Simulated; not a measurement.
# Sn2N4Se4C4, a composed functional: a self-consistent calculation at fixed positions

Program: an electronic-structure code (development build), plane waves with its own PAW datasets. The cell is a known structure type with other elements put in, at an estimated volume. It was generated, and needn't be a real material.

## Input

Lengths are in Å, energies in eV and positions fractional. Keys for the starting density, mixing and convergence are left out.

```yaml
crystal:
  lattice:
    - [5.86751, 0.0, 0.0]
    - [-0.296245, 5.091414, 0.0]
    - [1.955015, 1.384815, 10.334048]
  atoms:
    - { symbol: Sn, position: [0.1862, 0.1712, 0.2562] }
    - { symbol: Sn, position: [0.8138, 0.8288, 0.7438] }
    - { symbol: "N", position: [0.775, 0.083, 0.907] }
    - { symbol: "N", position: [0.225, 0.917, 0.093] }
    - { symbol: "N", position: [0.413, 0.863, 0.348] }
    - { symbol: "N", position: [0.587, 0.137, 0.652] }
    - { symbol: Se, position: [0.8602, 0.7348, 0.4042] }
    - { symbol: Se, position: [0.1398, 0.2652, 0.5958] }
    - { symbol: C, position: [0.597, 0.814, 0.371] }
    - { symbol: C, position: [0.403, 0.186, 0.629] }
    - { symbol: C, position: [0.747, 0.203, 0.999] }
    - { symbol: C, position: [0.253, 0.797, 0.001] }
    - { symbol: Se, position: [0.7159, 0.3773, 0.1245] }
    - { symbol: Se, position: [0.2841, 0.6227, 0.8755] }
kpoints:
  mp_grid: { grid: [3, 4, 2], shift: [0.0, 0.0, 0.0] }
magnetization:
  spin_polarized: false
scf:
  occupations: { method: fermi_dirac, width: 0.0172 }
  lower_state_search: "off"
hamiltonian:
  pseudopotentials: { kind: paw }
  xc: { exchange: r2scan, correlation: pbe }
basis:
  ecutwfc: 500
```

## Result

- Free energy: -36528.8242 eV per cell, -2609.2017 eV per atom (its zero depends on the PAW datasets)
- Energy extrapolated to zero smearing: -36528.8242 eV per cell
- Valence electrons: 128
- k-points at the start of the run: 14
- Spin: not polarised

Electrons near each atom are the smooth valence density's integral over a sphere (radii in Å: Sn 1.40, N 1.02, Se 1.40, C 1.06). The spheres may overlap, only waves up to 11 Å⁻¹ are summed, and the values aren't ionic charges.

| Atom | Electrons |
|---|---|
| Sn 1 | 11.93 |
| Sn 2 | 11.93 |
| N 3 | 5.30 |
| N 4 | 5.30 |
| N 5 | 5.32 |
| N 6 | 5.32 |
| Se 7 | 15.44 |
| Se 8 | 15.44 |
| C 9 | 4.80 |
| C 10 | 4.80 |
| C 11 | 4.76 |
| C 12 | 4.76 |
| Se 13 | 15.48 |
| Se 14 | 15.48 |

Long-wave Fourier components of the smooth valence density, as its integral over the cell times exp(-iG·r), in electrons:

| h k l | d, Å | Re | Im |
|---|---|---|---|
| 0 0 1 | 10.334 | 0.34 | 0.00 |
| 1 0 0 | 5.747 | 9.24 | 0.00 |
| 1 0 1 | 5.493 | -5.57 | 0.00 |
| 0 0 2 | 5.167 | -5.44 | 0.00 |
| 0 1 0 | 5.046 | 5.79 | 0.00 |
| 0 1 1 | 4.793 | -14.0 | 0.00 |
| 1 0 -1 | 4.656 | -14.5 | 0.00 |
| 0 1 -1 | 4.314 | -3.89 | 0.00 |
| 1 0 2 | 4.274 | 2.26 | 0.00 |
| 1 -1 0 | 3.957 | 9.12 | 0.00 |
| 0 1 2 | 3.877 | -53.7 | 0.00 |
| 1 -1 1 | 3.731 | -52.5 | 0.00 |
| 1 1 1 | 3.702 | 16.6 | 0.00 |
| 1 -1 -1 | 3.660 | -3.68 | 0.00 |

This state isn't known to be the ground state.
